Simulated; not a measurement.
# Te2Sn2U2, PBE: a self-consistent calculation at fixed positions

Program: an electronic-structure code (development build), plane waves with its own PAW datasets. The cell matches entry 1537527 of the Crystallography Open Database, at 1.040 times its volume per atom.

## Input

Lengths are in Å, energies in eV and positions fractional. Keys for the starting density, mixing and convergence are left out.

```yaml
crystal:
  lattice:
    - [4.31503462, 0.0, 0.0]
    - [0.0, 4.31503462, 0.0]
    - [0.0, 0.0, 9.25013514]
  atoms:
    - { symbol: Te, position: [0.0, 0.5, 0.6287] }
    - { symbol: Te, position: [0.5, 0.0, 0.3713] }
    - { symbol: Sn, position: [0.0, 0.0, 0.0] }
    - { symbol: Sn, position: [0.5, 0.5, 0.0] }
    - { symbol: U, position: [0.0, 0.5, 0.2734] }
    - { symbol: U, position: [0.5, 0.0, 0.7266] }
kpoints:
  mp_grid: { grid: [4, 4, 2], shift: [0.5, 0.5, 0.5] }
magnetization:
  spin_polarized: true
scf:
  occupations: { method: gaussian, width: 0.0987 }
hamiltonian:
  pseudopotentials: { kind: paw }
  xc: pbe
basis:
  ecutwfc: 420
```

## Result

- Free energy: -54191.9623 eV per cell, -9031.9937 eV per atom (its zero depends on the PAW datasets)
- Energy extrapolated to zero smearing: -54191.9381 eV per cell
- Valence electrons: 88
- k-points at the start of the run: 16 (the crystal's symmetry wasn't imposed)
- Spin: collinear
- Total spin moment of the cell: about 0.0 μB

Electrons near each atom are the smooth valence density's integral over a sphere (radii in Å: Te 1.40, Sn 1.40, U 1.40). The spheres may overlap, only waves up to 11 Å⁻¹ are summed, and the values aren't ionic charges. The spin moments are the program's own, from other spheres that don't overlap.

| Atom | Electrons | Spin moment, μB |
|---|---|---|
| Te 1 | 14.21 | 0.04 |
| Te 2 | 14.21 | -0.04 |
| Sn 3 | 12.30 | 0.00 |
| Sn 4 | 12.30 | 0.00 |
| U 5 | 10.83 | 2.32 |
| U 6 | 10.83 | -2.32 |

Long-wave Fourier components of the smooth valence density, as the integral over the cell of the density times exp(-iG·r), in electrons:

| h k l | d, Å | Re | Im |
|---|---|---|---|
| 0 0 1 | 9.250 | 1.84 | 0.00 |
| 0 0 2 | 4.625 | 3.00 | 0.00 |
| 0 1 1 | 3.910 | 0.00 | -1.17 |
| 0 1 -1 | 3.910 | 0.00 | 1.17 |
| 1 0 1 | 3.910 | 0.00 | 1.17 |
| 1 0 -1 | 3.910 | 0.00 | -1.17 |
| 0 1 2 | 3.155 | 0.00 | 16.2 |
| 0 1 -2 | 3.155 | 0.00 | -16.2 |
| 1 0 2 | 3.155 | 0.00 | -16.2 |
| 1 0 -2 | 3.155 | 0.00 | 16.2 |
| 0 0 3 | 3.083 | 35.8 | 0.00 |
| 1 1 0 | 3.051 | -13.7 | 0.00 |
| 1 -1 0 | 3.051 | -13.7 | 0.00 |
| 1 1 1 | 2.898 | 29.9 | 0.00 |

This state isn't known to be the ground state. An open f shell has many self-consistent states, and a run often ends in a higher one.
